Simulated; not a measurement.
# Sr4Ga16, a composed functional: a self-consistent calculation at fixed positions

Program: an electronic-structure code (development build), plane waves with its own PAW datasets. The cell is a crystal's, with a point defect. It was generated, and needn't be a real material.

## Input

Lengths are in Å, energies in eV and positions fractional. Keys for the starting density, mixing and convergence are left out.

```yaml
crystal:
  lattice:
    - [2.21186, 6.645968, 5.322113]
    - [6.689834, -2.248393, 5.340747]
    - [2.214894, 2.222783, -5.332647]
  atoms:
    - { symbol: Sr, position: [0.97649, 0.98845, 0.997175] }
    - { symbol: Ga, position: [0.958793, 0.514686, 0.499667] }
    - { symbol: Sr, position: [0.494649, 0.242472, 0.711621] }
    - { symbol: Sr, position: [0.501941, 0.750351, 0.287031] }
    - { symbol: Ga, position: [0.37191, 0.442284, 0.327508] }
    - { symbol: Ga, position: [0.372306, 0.931363, 0.845072] }
    - { symbol: Ga, position: [0.870188, 0.187676, 0.589314] }
    - { symbol: Ga, position: [0.874764, 0.667393, 0.0338] }
    - { symbol: Ga, position: [0.16146, 0.31241, 0.95415] }
    - { symbol: Sr, position: [0.127573, 0.810852, 0.423746] }
    - { symbol: Ga, position: [0.605643, 0.075974, 0.190051] }
    - { symbol: Ga, position: [0.638909, 0.539194, 0.681736] }
    - { symbol: Ga, position: [0.201364, 0.085961, 0.473973] }
    - { symbol: Ga, position: [0.183337, 0.618225, 0.04529] }
    - { symbol: Ga, position: [0.706043, 0.35157, 0.264307] }
    - { symbol: Ga, position: [0.7127, 0.803719, 0.776088] }
    - { symbol: Ga, position: [0.331559, 0.129842, 0.21047] }
    - { symbol: Ga, position: [0.324244, 0.637905, 0.725283] }
    - { symbol: Ga, position: [0.795678, 0.36873, 0.970353] }
    - { symbol: Ga, position: [0.781415, 0.896575, 0.44537] }
kpoints:
  mp_grid: { grid: [3, 3, 3], shift: [0.5, 0.0, 0.0] }
magnetization:
  spin_polarized: false
scf:
  occupations: { method: fermi_dirac }
  lower_state_search: "off"
hamiltonian:
  pseudopotentials: { kind: paw }
  xc: { exchange: slater, correlation: pbe }
basis:
  ecutwfc: 420
```

## Result

- Free energy: -72369.2831 eV per cell, -3618.4642 eV per atom (its zero depends on the PAW datasets)
- Energy extrapolated to zero smearing: -72369.1669 eV per cell
- Valence electrons: 248
- k-points at the start of the run: 14
- Spin: not polarised

Electrons near each atom are the smooth valence density's integral over a sphere (radii in Å: Sr 1.40, Ga 1.40). The spheres may overlap, only waves up to 11 Å⁻¹ are summed, and the values aren't ionic charges.

| Atom | Electrons |
|---|---|
| Sr 1 | 8.07 |
| Ga 2 | 11.60 |
| Sr 3 | 8.09 |
| Sr 4 | 8.08 |
| Ga 5 | 12.01 |
| Ga 6 | 12.02 |
| Ga 7 | 11.95 |
| Ga 8 | 12.07 |
| Ga 9 | 11.87 |
| Sr 10 | 8.46 |
| Ga 11 | 12.09 |
| Ga 12 | 12.10 |
| Ga 13 | 12.08 |
| Ga 14 | 12.28 |
| Ga 15 | 12.25 |
| Ga 16 | 12.14 |
| Ga 17 | 12.41 |
| Ga 18 | 12.18 |
| Ga 19 | 12.31 |
| Ga 20 | 12.09 |

Long-wave Fourier components of the smooth valence density, as its integral over the cell times exp(-iG·r), in electrons:

| h k l | d, Å | Re | Im |
|---|---|---|---|
| 1 0 0 | 8.189 | -5.06 | 7.31 |
| 0 1 0 | 7.847 | -7.00 | -1.42 |
| 1 1 0 | 6.934 | -6.66 | -3.13 |
| 0 0 1 | 5.812 | 0.78 | -4.24 |
| 0 1 -1 | 5.559 | 10.0 | 9.15 |
| 1 1 -1 | 5.331 | -39.9 | -1.01 |
| 1 -1 0 | 4.909 | -5.62 | -8.73 |
| 1 0 -1 | 4.835 | 8.74 | -8.97 |
| 1 0 1 | 4.650 | -3.92 | -3.46 |
| 2 1 0 | 4.257 | 0.50 | 1.92 |
| 1 2 0 | 4.111 | -33.9 | -9.97 |
| 0 1 1 | 4.106 | -25.3 | -6.07 |
| 1 -1 1 | 4.104 | -32.6 | 1.84 |
| 2 0 0 | 4.095 | -42.2 | 16.0 |

This state isn't known to be the ground state.
